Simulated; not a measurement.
# O2Eu2I2, r2SCAN: a self-consistent calculation at fixed positions

Program: an electronic-structure code (development build), plane waves with its own PAW datasets. The cell is a slab in vacuum. It was generated, and needn't be a real material.

## Input

Lengths are in Å, energies in eV and positions fractional. Keys for the starting density, mixing and convergence are left out.

```yaml
crystal:
  lattice:
    - [4.373508, 0.0, 0.0]
    - [-0.036493, 11.551902, 0.0]
    - [0.0, 0.0, 19.32222977]
  atoms:
    - { symbol: O, position: [0.017973, 0.823512, 0.51733703] }
    - { symbol: O, position: [0.512037, 0.963275, 0.43990782] }
    - { symbol: Eu, position: [0.47439, 0.899806, 0.55333811], spin: 7.0 }
    - { symbol: Eu, position: [0.004427, 0.602489, 0.53219148], spin: 7.0 }
    - { symbol: I, position: [0.511616, 0.397145, 0.56009218] }
    - { symbol: I, position: [0.983083, 0.134532, 0.55061495] }
kpoints:
  mp_grid: { grid: [4, 2, 1], shift: [0.5, 0.5, 0.0] }
magnetization:
  spin_polarized: true
scf:
  occupations: { method: fermi_dirac }
hamiltonian:
  pseudopotentials: { kind: paw }
  xc: r2scan
efield:
  axis: 3
  dipole_correction: true
basis:
  ecutwfc: 500
```

## Result

- Free energy: -33754.8228 eV per cell, -5625.8038 eV per atom (its zero depends on the PAW datasets)
- Energy extrapolated to zero smearing: -33754.7611 eV per cell
- Valence electrons: 80
- k-points at the start of the run: 4
- Spin: collinear
- Total spin moment of the cell: about 12.0 μB

Electrons near each atom are the smooth valence density's integral over a sphere (radii in Å: O 0.95, Eu 1.40, I 1.40). The spheres may overlap, only waves up to 11 Å⁻¹ are summed, and the values aren't ionic charges. The spin moments are the program's own, from other spheres that don't overlap.

| Atom | Electrons | Spin moment, μB |
|---|---|---|
| O 1 | 5.54 | -0.21 |
| O 2 | 5.26 | -1.24 |
| Eu 3 | 14.72 | 6.34 |
| Eu 4 | 14.73 | 6.77 |
| I 5 | 15.07 | -0.07 |
| I 6 | 15.05 | -0.18 |

Long-wave Fourier components of the smooth valence density, as the integral over the cell of the density times exp(-iG·r), in electrons:

| h k l | d, Å | Re | Im |
|---|---|---|---|
| 0 0 1 | 19.322 | -75.1 | 18.6 |
| 0 1 0 | 11.552 | 6.69 | 3.38 |
| 0 1 1 | 9.915 | -3.64 | -5.62 |
| 0 1 -1 | 9.915 | -8.62 | -2.17 |
| 0 0 2 | 9.661 | 61.6 | -33.7 |
| 0 1 2 | 7.411 | 0.40 | 8.29 |
| 0 1 -2 | 7.411 | 8.71 | 2.17 |
| 0 0 3 | 6.441 | -42.6 | 43.1 |
| 0 2 0 | 5.776 | 12.0 | 6.64 |
| 0 1 3 | 5.625 | 2.24 | -10.6 |
| 0 1 -3 | 5.625 | -6.77 | -3.11 |
| 0 2 1 | 5.534 | -12.8 | -4.74 |
| 0 2 -1 | 5.534 | -9.26 | -6.64 |
| 0 2 2 | 4.957 | 11.2 | 1.40 |

This state isn't known to be the ground state.
